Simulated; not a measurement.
# SnMnF6, a composed functional: a self-consistent calculation at fixed positions

Program: an electronic-structure code (development build), plane waves with its own PAW datasets. The cell is disordered. It was generated, and needn't be a real material.

## Input

Lengths are in Å, energies in eV and positions fractional. Keys for the starting density, mixing and convergence are left out.

```yaml
crystal:
  lattice:
    - [5.578361, -0.240181, -0.659076]
    - [0.093357, 4.337045, -1.005309]
    - [-1.001713, 2.920016, 4.73862]
  atoms:
    - { symbol: Sn, position: [0.848351, 0.854723, 0.838025] }
    - { symbol: Mn, position: [0.185198, 0.894478, 0.429486] }
    - { symbol: F, position: [0.404692, 0.850474, 0.941279] }
    - { symbol: F, position: [0.894011, 0.389863, 0.445042] }
    - { symbol: F, position: [0.584009, 0.442042, 0.616268] }
    - { symbol: F, position: [0.363145, 0.327101, 0.908259] }
    - { symbol: F, position: [0.748317, 0.266775, 0.104646] }
    - { symbol: F, position: [0.278404, 0.487332, 0.185996] }
kpoints:
  mp_grid: { grid: [4, 4, 4], shift: [0.5, 0.5, 0.5] }
magnetization:
  spin_polarized: false
scf:
  occupations: { method: fermi_dirac, width: 0.0294 }
  lower_state_search: "off"
hamiltonian:
  pseudopotentials: { kind: paw }
  xc:
    exchange: { pbe: { weight: 1.0, kappa: 0.98, mu: 0.16 } }
    correlation: pbe
basis:
  ecutwfc: 420
```

## Result

- Free energy: -14656.2499 eV per cell, -1832.0312 eV per atom (its zero depends on the PAW datasets)
- Energy extrapolated to zero smearing: -14656.2100 eV per cell
- Valence electrons: 71
- k-points at the start of the run: 32
- Spin: not polarised

Electrons near each atom are the smooth valence density's integral over a sphere (radii in Å: Sn 1.40, Mn 1.40, F 0.96). The spheres may overlap, only waves up to 11 Å⁻¹ are summed, and the values aren't ionic charges.

| Atom | Electrons |
|---|---|
| Sn 1 | 11.67 |
| Mn 2 | 13.36 |
| F 3 | 6.48 |
| F 4 | 6.50 |
| F 5 | 6.52 |
| F 6 | 6.41 |
| F 7 | 6.49 |
| F 8 | 6.48 |

Long-wave Fourier components of the smooth valence density, as its integral over the cell times exp(-iG·r), in electrons:

| h k l | d, Å | Re | Im |
|---|---|---|---|
| 1 0 0 | 5.339 | 0.18 | -3.81 |
| 0 0 1 | 5.106 | 2.46 | 1.92 |
| 1 0 -1 | 4.452 | 0.08 | 9.03 |
| 0 1 0 | 4.209 | -1.24 | 1.89 |
| 0 1 1 | 3.940 | -4.61 | 2.56 |
| 1 1 0 | 3.493 | 15.7 | 1.42 |
| 1 -1 -1 | 3.408 | 2.45 | -0.98 |
| 1 0 1 | 3.221 | -18.5 | -2.17 |
| 1 -1 0 | 3.146 | -0.31 | -8.66 |
| 1 1 1 | 2.976 | -15.5 | 8.15 |
| 0 1 -1 | 2.827 | 6.32 | -5.64 |
| 1 1 -1 | 2.798 | -3.64 | 20.8 |
| 2 0 -1 | 2.745 | 4.12 | 8.16 |
| 2 0 0 | 2.670 | -13.9 | 11.6 |

This state isn't known to be the ground state.
